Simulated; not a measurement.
# CrRhF3, B3LYP: a self-consistent calculation at fixed positions

Program: an electronic-structure code (development build), plane waves with its own PAW datasets. The cell is a known structure type with other elements put in, at an estimated volume. It was generated, and needn't be a real material.

## Input

Lengths are in Å, energies in eV and positions fractional. Keys for the starting density, mixing and convergence are left out.

```yaml
crystal:
  lattice:
    - [3.716202, 0.0, 0.0]
    - [0.0, 3.716202, 0.0]
    - [0.0, 0.0, 3.716202]
  atoms:
    - { symbol: Cr, position: [0.5, 0.5, 0.5], spin: 3.0 }
    - { symbol: Rh, position: [0.0, 0.0, 0.0], spin: 1.0 }
    - { symbol: F, position: [0.5, 0.5, 0.0] }
    - { symbol: F, position: [0.0, 0.5, 0.5] }
    - { symbol: F, position: [0.5, 0.0, 0.5] }
kpoints:
  mp_grid: { grid: [3, 3, 3], shift: [0, 0, 0] }
magnetization:
  spin_polarized: true
scf:
  occupations: { method: fermi_dirac }
hamiltonian:
  pseudopotentials: { kind: paw }
  xc: b3lyp
basis:
  ecutwfc: 420
```

## Result

The hybrid ran on the mesh above. Its free energy and density were then corrected to a 5×5×5 mesh, by adding the change that a BLYP run showed between the two meshes.

- Free energy: -12228.1754 eV per cell, -2445.6351 eV per atom (its zero depends on the PAW datasets)
- Valence electrons: 52
- Spin: collinear
- Total spin moment of the cell: about 4.8 μB

Electrons near each atom are the smooth valence density's integral over a sphere (radii in Å: Cr 1.40, Rh 1.40, F 0.96). The spheres may overlap, only waves up to 11 Å⁻¹ are summed, and the values aren't ionic charges. The spin moments are the program's own, from other spheres that don't overlap.

| Atom | Electrons | Spin moment, μB |
|---|---|---|
| Cr 1 | 14.99 | 2.66 |
| Rh 2 | 15.95 | 1.36 |
| F 3 | 6.87 | 0.06 |
| F 4 | 6.87 | 0.06 |
| F 5 | 6.87 | 0.06 |

Long-wave Fourier components of the smooth valence density, as its integral over the cell times exp(-iG·r), in electrons:

| h k l | d, Å | Re | Im |
|---|---|---|---|
| 0 0 1 | 3.716 | -3.83 | 0.00 |
| 0 1 0 | 3.716 | -3.87 | 0.00 |
| 1 0 0 | 3.716 | -3.87 | 0.00 |
| 0 1 1 | 2.628 | 13.1 | 0.00 |
| 0 1 -1 | 2.628 | 13.1 | 0.00 |
| 1 0 1 | 2.628 | 13.1 | 0.00 |
| 1 0 -1 | 2.628 | 13.1 | 0.00 |
| 1 1 0 | 2.628 | 13.2 | 0.00 |
| 1 -1 0 | 2.628 | 13.0 | 0.00 |
| 1 1 1 | 2.146 | 13.3 | 0.00 |
| 1 1 -1 | 2.146 | 13.3 | 0.00 |
| 1 -1 1 | 2.146 | 13.3 | 0.00 |
| 1 -1 -1 | 2.146 | 13.3 | 0.00 |
| 0 0 2 | 1.858 | 23.4 | 0.00 |

This state isn't known to be the ground state. A hybrid can settle in a wrong state on a partly filled d or f shell, so these values are doubtful.
